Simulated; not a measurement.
# YCu5, r2SCAN: a self-consistent calculation at fixed positions

Program: an electronic-structure code (development build), plane waves with its own PAW datasets. The cell is a known structure type with other elements put in, at an estimated volume. It was generated, and needn't be a real material.

## Input

Lengths are in Å, energies in eV and positions fractional. Keys for the starting density, mixing and convergence are left out.

```yaml
crystal:
  lattice:
    - [2.521573, 4.367489, 0.0]
    - [-2.521573, 4.367489, 0.0]
    - [0.0, 0.0, 4.074075]
  atoms:
    - { symbol: "Y", position: [0.0, 0.0, 0.0] }
    - { symbol: Cu, position: [0.3333, 0.3334, 0.0] }
    - { symbol: Cu, position: [0.6666, 0.6667, 0.0] }
    - { symbol: Cu, position: [0.5, 0.5, 0.5] }
    - { symbol: Cu, position: [0.5, 0.0, 0.5] }
    - { symbol: Cu, position: [0.0, 0.5, 0.5] }
kpoints:
  mp_grid: { grid: [4, 4, 5], shift: [0.0, 0.0, 0.5] }
magnetization:
  spin_polarized: false
scf:
  occupations: { method: methfessel_paxton, width: 0.0304 }
  lower_state_search: "off"
hamiltonian:
  pseudopotentials: { kind: paw }
  xc: r2scan
basis:
  ecutwfc: 500
```

## Result

- Free energy: -37016.9048 eV per cell, -6169.4841 eV per atom (its zero depends on the PAW datasets)
- Energy extrapolated to zero smearing: -37016.9045 eV per cell
- Valence electrons: 106
- k-points at the start of the run: 21
- Spin: not polarised

Electrons near each atom are the smooth valence density's integral over a sphere (radii in Å: Y 1.40, Cu 1.40). The spheres may overlap, only waves up to 11 Å⁻¹ are summed, and the values aren't ionic charges.

| Atom | Electrons |
|---|---|
| Y 1 | 8.84 |
| Cu 2 | 18.79 |
| Cu 3 | 18.79 |
| Cu 4 | 18.83 |
| Cu 5 | 18.84 |
| Cu 6 | 18.84 |

Long-wave Fourier components of the smooth valence density, as its integral over the cell times exp(-iG·r), in electrons:

| h k l | d, Å | Re | Im |
|---|---|---|---|
| 0 1 0 | 4.367 | -25.9 | 0.01 |
| 1 0 0 | 4.367 | -25.9 | -0.01 |
| 1 1 0 | 4.367 | -25.9 | 0.00 |
| 0 0 1 | 4.074 | -9.28 | 0.00 |
| 0 1 1 | 2.979 | 5.17 | 0.00 |
| 0 1 -1 | 2.979 | 5.17 | 0.00 |
| 1 0 1 | 2.979 | 5.17 | 0.00 |
| 1 0 -1 | 2.979 | 5.17 | 0.00 |
| 1 1 1 | 2.979 | 5.17 | 0.00 |
| 1 1 -1 | 2.979 | 5.17 | 0.00 |
| 1 -1 0 | 2.522 | 17.4 | 0.02 |
| 1 2 0 | 2.522 | 17.4 | -0.01 |
| 2 1 0 | 2.522 | 17.4 | 0.01 |
| 0 2 0 | 2.184 | 27.6 | 0.01 |

This state isn't known to be the ground state.
